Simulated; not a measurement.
# Ni2SbAsMn2, RPBE: a self-consistent calculation at fixed positions

Program: an electronic-structure code (development build), plane waves with its own PAW datasets. The cell is a crystal's, with a point defect. It was generated, and needn't be a real material.

## Input

Lengths are in Å, energies in eV and positions fractional. Keys for the starting density, mixing and convergence are left out.

```yaml
crystal:
  lattice:
    - [-2.909486, 0.056367, 2.974249]
    - [2.724465, -0.054765, 2.789228]
    - [-0.111132, 5.834121, 0.001602]
  atoms:
    - { symbol: Ni, position: [0.945601, 0.519696, 0.276752] }
    - { symbol: Ni, position: [0.563555, 0.01781, 0.743886] }
    - { symbol: Sb, position: [0.015831, 0.011005, 0.04287] }
    - { symbol: As, position: [0.477027, 0.52545, 0.478919] }
    - { symbol: Mn, position: [0.064135, 0.053472, 0.462001] }
    - { symbol: Mn, position: [0.527278, 0.418684, 0.014866] }
kpoints:
  mp_grid: { grid: [4, 5, 3], shift: [0.5, 0.5, 0.5] }
magnetization:
  spin_polarized: false
scf:
  occupations: { method: fermi_dirac, width: 0.06 }
  lower_state_search: "off"
hamiltonian:
  pseudopotentials: { kind: paw }
  xc: rpbe
basis:
  ecutwfc: 420
```

## Result

- Free energy: -30848.2664 eV per cell, -5141.3777 eV per atom (its zero depends on the PAW datasets)
- Energy extrapolated to zero smearing: -30848.1906 eV per cell
- Valence electrons: 96
- k-points at the start of the run: 30
- Spin: not polarised

Electrons near each atom are the smooth valence density's integral over a sphere (radii in Å: Ni 1.38, Sb 1.40, As 1.40, Mn 1.40). The spheres may overlap, only waves up to 11 Å⁻¹ are summed, and the values aren't ionic charges.

| Atom | Electrons |
|---|---|
| Ni 1 | 18.47 |
| Ni 2 | 17.82 |
| Sb 3 | 13.45 |
| As 4 | 14.26 |
| Mn 5 | 14.71 |
| Mn 6 | 14.60 |

Long-wave Fourier components of the smooth valence density, as its integral over the cell times exp(-iG·r), in electrons:

| h k l | d, Å | Re | Im |
|---|---|---|---|
| 0 0 1 | 5.831 | -3.96 | -9.36 |
| 1 0 0 | 4.158 | -1.25 | 5.66 |
| 0 1 0 | 3.897 | 0.09 | -8.52 |
| 1 0 1 | 3.431 | -4.89 | -23.5 |
| 1 0 -1 | 3.342 | -0.61 | 34.7 |
| 0 1 -1 | 3.282 | -0.23 | -29.6 |
| 0 1 1 | 3.199 | 3.66 | 20.6 |
| 0 0 2 | 2.915 | 9.91 | 4.38 |
| 1 1 0 | 2.877 | 10.5 | -1.42 |
| 1 -1 0 | 2.811 | 10.8 | -6.62 |
| 1 1 -1 | 2.582 | 13.4 | 13.0 |
| 1 1 1 | 2.579 | -7.45 | 3.82 |
| 1 -1 1 | 2.571 | -10.1 | -14.5 |
| 1 -1 -1 | 2.495 | 8.70 | -0.27 |

This state isn't known to be the ground state.
